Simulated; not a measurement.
# Ca2S2O8, RPBE: a self-consistent calculation at fixed positions

Program: an electronic-structure code (development build), plane waves with its own PAW datasets. The cell is strained, with displaced atoms. It was generated, and needn't be a real material.

## Input

Lengths are in Å, energies in eV and positions fractional. Keys for the starting density, mixing and convergence are left out.

```yaml
crystal:
  lattice:
    - [-3.293314, 0.099935, 3.694108]
    - [0.106152, -7.130393, -0.105123]
    - [3.182671, 0.005037, 3.595053]
  atoms:
    - { symbol: Ca, position: [0.350393, 0.74888, 0.65113] }
    - { symbol: Ca, position: [0.649775, 0.246772, 0.355387] }
    - { symbol: S, position: [0.852143, 0.743913, 0.144442] }
    - { symbol: S, position: [0.145972, 0.253013, 0.841813] }
    - { symbol: O, position: [0.683965, 0.939203, 0.310008] }
    - { symbol: O, position: [0.307752, 0.056747, 0.693422] }
    - { symbol: O, position: [0.6901, 0.559627, 0.31528] }
    - { symbol: O, position: [0.306138, 0.44074, 0.691063] }
    - { symbol: O, position: [0.179613, 0.75023, 0.197514] }
    - { symbol: O, position: [0.207231, 0.249353, 0.183393] }
    - { symbol: O, position: [0.793636, 0.750091, 0.813243] }
    - { symbol: O, position: [0.81928, 0.250243, 0.798754] }
kpoints:
  mp_grid: { grid: [4, 3, 4], shift: [0.5, 0.5, 0.0] }
magnetization:
  spin_polarized: false
scf:
  occupations: { method: fermi_dirac }
  lower_state_search: "off"
hamiltonian:
  pseudopotentials: { kind: paw }
  xc: rpbe
basis:
  ecutwfc: 420
```

## Result

- Free energy: -10007.9175 eV per cell, -833.9931 eV per atom (its zero depends on the PAW datasets)
- Energy extrapolated to zero smearing: -10007.9175 eV per cell
- Valence electrons: 80
- k-points at the start of the run: 24
- Spin: not polarised

Electrons near each atom are the smooth valence density's integral over a sphere (radii in Å: Ca 1.40, S 1.32, O 0.95). The spheres may overlap, only waves up to 11 Å⁻¹ are summed, and the values aren't ionic charges.

| Atom | Electrons |
|---|---|
| Ca 1 | 8.50 |
| Ca 2 | 8.50 |
| S 3 | 6.90 |
| S 4 | 6.95 |
| O 5 | 5.62 |
| O 6 | 5.64 |
| O 7 | 5.70 |
| O 8 | 5.72 |
| O 9 | 5.66 |
| O 10 | 5.63 |
| O 11 | 5.67 |
| O 12 | 5.68 |

Long-wave Fourier components of the smooth valence density, as the integral over the cell of the density times exp(-iG·r), in electrons:

| h k l | d, Å | Re | Im |
|---|---|---|---|
| 0 1 0 | 7.126 | -0.07 | 0.14 |
| 1 0 0 | 4.911 | -4.62 | -0.12 |
| 0 0 1 | 4.768 | -4.76 | 0.53 |
| 1 -1 0 | 4.124 | 1.42 | 0.15 |
| 1 1 0 | 3.968 | -2.12 | -0.18 |
| 0 1 1 | 3.968 | 1.66 | 0.16 |
| 0 1 -1 | 3.958 | -1.57 | 0.43 |
| 1 0 1 | 3.642 | 23.6 | -0.11 |
| 0 2 0 | 3.563 | -23.3 | -0.29 |
| 1 -1 1 | 3.281 | -0.59 | -0.03 |
| 1 0 -1 | 3.236 | -0.18 | -0.71 |
| 1 1 1 | 3.206 | 0.47 | 0.37 |
| 1 -1 -1 | 2.979 | 12.7 | -0.22 |
| 1 -2 0 | 2.942 | -7.29 | -0.27 |

This state isn't known to be the ground state.
